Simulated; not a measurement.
# SiYbNi3, a composed functional: a self-consistent calculation at fixed positions

Program: an electronic-structure code (development build), plane waves with its own PAW datasets. The cell is a known structure type with other elements put in, at an estimated volume. It was generated, and needn't be a real material.

## Input

Lengths are in Å, energies in eV and positions fractional. Keys for the starting density, mixing and convergence are left out.

```yaml
crystal:
  lattice:
    - [4.233671, 0.0, 0.0]
    - [0.0, 4.233671, 0.0]
    - [0.0, 0.0, 4.233671]
  atoms:
    - { symbol: Si, position: [0.5, 0.5, 0.5] }
    - { symbol: Yb, position: [0.0, 0.0, 0.0] }
    - { symbol: Ni, position: [0.0, 0.5, 0.5] }
    - { symbol: Ni, position: [0.5, 0.0, 0.5] }
    - { symbol: Ni, position: [0.5, 0.5, 0.0] }
kpoints:
  mp_grid: { grid: [4, 4, 4], shift: [0.0, 0.0, 0.0] }
magnetization:
  spin_polarized: false
scf:
  occupations: { method: fermi_dirac }
  lower_state_search: "off"
hamiltonian:
  pseudopotentials: { kind: paw }
  xc: { exchange: rpbe, correlation: none }
basis:
  ecutwfc: 420
```

## Result

- Free energy: -31743.2806 eV per cell, -6348.6561 eV per atom (its zero depends on the PAW datasets)
- Energy extrapolated to zero smearing: -31743.1444 eV per cell
- Valence electrons: 82
- k-points at the start of the run: 10
- Spin: not polarised

Electrons near each atom are the smooth valence density's integral over a sphere (radii in Å: Si 1.40, Yb 1.40, Ni 1.38). The spheres may overlap, only waves up to 11 Å⁻¹ are summed, and the values aren't ionic charges.

| Atom | Electrons |
|---|---|
| Si 1 | 4.77 |
| Yb 2 | 21.91 |
| Ni 3 | 17.87 |
| Ni 4 | 17.87 |
| Ni 5 | 17.87 |

Long-wave Fourier components of the smooth valence density, as its integral over the cell times exp(-iG·r), in electrons:

| h k l | d, Å | Re | Im |
|---|---|---|---|
| 0 0 1 | 4.234 | 1.64 | 0.00 |
| 0 1 0 | 4.234 | 1.64 | 0.00 |
| 1 0 0 | 4.234 | 1.64 | 0.00 |
| 0 1 1 | 2.994 | 3.85 | 0.00 |
| 0 1 -1 | 2.994 | 3.85 | 0.00 |
| 1 0 1 | 2.994 | 3.85 | 0.00 |
| 1 0 -1 | 2.994 | 3.85 | 0.00 |
| 1 1 0 | 2.994 | 3.85 | 0.00 |
| 1 -1 0 | 2.994 | 3.85 | 0.00 |
| 1 1 1 | 2.444 | 50.2 | 0.00 |
| 1 1 -1 | 2.444 | 50.2 | 0.00 |
| 1 -1 1 | 2.444 | 50.2 | 0.00 |
| 1 -1 -1 | 2.444 | 50.2 | 0.00 |
| 0 0 2 | 2.117 | 45.6 | 0.00 |

This state isn't known to be the ground state.
